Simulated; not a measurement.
# F2Se2Ho2, PBE with spin-orbit coupling: a self-consistent calculation at fixed positions

Program: an electronic-structure code (development build), plane waves with its own PAW datasets. The cell is a known structure type with other elements put in, at an estimated volume. It was generated, and needn't be a real material.

## Input

Lengths are in Å, energies in eV and positions fractional. Keys for the starting density, mixing and convergence are left out.

```yaml
crystal:
  lattice:
    - [3.803273, 0.0, 0.0]
    - [0.0, 3.803273, 0.0]
    - [0.0, 0.0, 7.997287]
  atoms:
    - { symbol: F, position: [0.0, 0.0, 0.0] }
    - { symbol: F, position: [0.5, 0.5, 0.0] }
    - { symbol: Se, position: [0.5, 0.0, 0.6315] }
    - { symbol: Se, position: [0.0, 0.5, 0.3685] }
    - { symbol: Ho, position: [0.5, 0.0, 0.2696], spin: 4, spin_axis: [1.0, 0.0, 0.0] }
    - { symbol: Ho, position: [0.0, 0.5, 0.7304], spin: 4, spin_axis: [1.0, 0.0, 0.0] }
kpoints:
  mp_grid: { grid: [5, 5, 3], shift: [0.0, 0.0, 0.5] }
magnetization:
  noncollinear: true
  spin_orbit: true
scf:
  occupations: { method: fermi_dirac }
hamiltonian:
  pseudopotentials: { kind: paw_fr }
  xc: pbe
basis:
  ecutwfc: 420
```

## Result

- Free energy: -35228.2223 eV per cell, -5871.3704 eV per atom (its zero depends on the PAW datasets)
- Energy extrapolated to zero smearing: -35228.1703 eV per cell
- Valence electrons: 88
- k-points at the start of the run: 75 (the crystal's symmetry wasn't imposed)
- Spin: spinor wavefunctions
- Total spin moment of the cell: about (-0.1, 0.0, 0.0) μB

Electrons near each atom are the smooth valence density's integral over a sphere (radii in Å: F 0.96, Se 1.40, Ho 1.40). The spheres may overlap, only waves up to 11 Å⁻¹ are summed, and the values aren't ionic charges. The spin moments are the program's own, under a smooth weight round each atom that overlaps its neighbours', so an atom can show some of a neighbour's spin and they needn't add up to the total.

| Atom | Electrons | Spin moment (x, y, z), μB |
|---|---|---|
| F 1 | 6.60 | 0.00, 0.00, 0.00 |
| F 2 | 6.60 | 0.00, 0.00, 0.00 |
| Se 3 | 15.24 | 0.00, -0.01, 0.01 |
| Se 4 | 15.24 | 0.00, 0.01, -0.01 |
| Ho 5 | 18.72 | -0.03, 2.31, -2.56 |
| Ho 6 | 18.72 | -0.03, -2.31, 2.56 |

Long-wave Fourier components of the smooth valence density, as the integral over the cell of the density times exp(-iG·r), in electrons:

| h k l | d, Å | Re | Im |
|---|---|---|---|
| 0 0 1 | 7.997 | -11.4 | 0.00 |
| 0 0 2 | 3.999 | -20.1 | 0.00 |
| 0 1 1 | 3.435 | 0.00 | -11.5 |
| 0 1 -1 | 3.435 | 0.00 | 11.5 |
| 1 0 1 | 3.435 | 0.00 | 11.5 |
| 1 0 -1 | 3.435 | 0.00 | -11.5 |
| 0 1 2 | 2.756 | 0.00 | -14.2 |
| 0 1 -2 | 2.756 | 0.00 | 14.2 |
| 1 0 2 | 2.756 | 0.00 | 14.2 |
| 1 0 -2 | 2.756 | 0.00 | -14.2 |
| 1 1 0 | 2.689 | -34.8 | 0.00 |
| 1 -1 0 | 2.689 | -34.8 | 0.00 |
| 0 0 3 | 2.666 | 35.4 | 0.00 |
| 1 1 1 | 2.549 | 26.0 | -0.01 |

This state isn't known to be the ground state. An open f shell has many self-consistent states, and a run often ends in a higher one.
